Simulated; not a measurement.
# Sb3CuC2, PBE: a self-consistent calculation at fixed positions

Program: an electronic-structure code (development build), plane waves with its own PAW datasets. The cell is a known structure type with other elements put in, then strained and with its atoms displaced. It was generated, and needn't be a real material.

## Input

Lengths are in Å, energies in eV and positions fractional. Keys for the starting density, mixing and convergence are left out.

```yaml
crystal:
  lattice:
    - [3.5719, 0.014019, 0.058078]
    - [0.014019, 3.582435, 0.0851]
    - [0.127285, 0.186507, 8.029879]
  atoms:
    - { symbol: Sb, position: [0.513527, 0.51027, 0.002566] }
    - { symbol: Cu, position: [0.019885, 0.980144, 0.997796] }
    - { symbol: C, position: [0.988143, 0.507477, 0.735423] }
    - { symbol: C, position: [0.480664, 0.004519, 0.272746] }
    - { symbol: Sb, position: [0.958981, 0.512529, 0.386962] }
    - { symbol: Sb, position: [0.499915, 0.02496, 0.616701] }
kpoints:
  mp_grid: { grid: [5, 5, 3], shift: [0.5, 0.0, 0.0] }
magnetization:
  spin_polarized: false
scf:
  occupations: { method: fermi_dirac }
  lower_state_search: "off"
hamiltonian:
  pseudopotentials: { kind: paw }
  xc: pbe
basis:
  ecutwfc: 420
```

## Result

- Free energy: -26570.7281 eV per cell, -4428.4547 eV per atom (its zero depends on the PAW datasets)
- Energy extrapolated to zero smearing: -26570.6738 eV per cell
- Valence electrons: 72
- k-points at the start of the run: 38
- Spin: not polarised

Electrons near each atom are the smooth valence density's integral over a sphere (radii in Å: Sb 1.40, Cu 1.40, C 1.06). The spheres may overlap, only waves up to 11 Å⁻¹ are summed, and the values aren't ionic charges.

| Atom | Electrons |
|---|---|
| Sb 1 | 13.19 |
| Cu 2 | 18.69 |
| C 3 | 3.27 |
| C 4 | 3.27 |
| Sb 5 | 12.96 |
| Sb 6 | 12.95 |

Long-wave Fourier components of the smooth valence density, as its integral over the cell times exp(-iG·r), in electrons:

| h k l | d, Å | Re | Im |
|---|---|---|---|
| 0 0 1 | 8.020 | 10.5 | 0.29 |
| 0 0 2 | 4.010 | 24.0 | 0.33 |
| 0 1 0 | 3.579 | 5.37 | 1.87 |
| 1 0 0 | 3.571 | 5.16 | 1.33 |
| 0 1 1 | 3.327 | 6.90 | 10.9 |
| 1 0 1 | 3.301 | 6.92 | -9.88 |
| 1 0 -1 | 3.224 | 4.69 | 4.03 |
| 0 1 -1 | 3.213 | 4.41 | -4.64 |
| 0 1 2 | 2.735 | 3.43 | -12.2 |
| 1 0 2 | 2.710 | 4.07 | 14.8 |
| 0 0 3 | 2.673 | 32.1 | -0.23 |
| 1 0 -2 | 2.625 | 7.74 | -15.7 |
| 0 1 -2 | 2.610 | 7.14 | 16.0 |
| 1 1 0 | 2.536 | 2.32 | -1.50 |

This state isn't known to be the ground state.
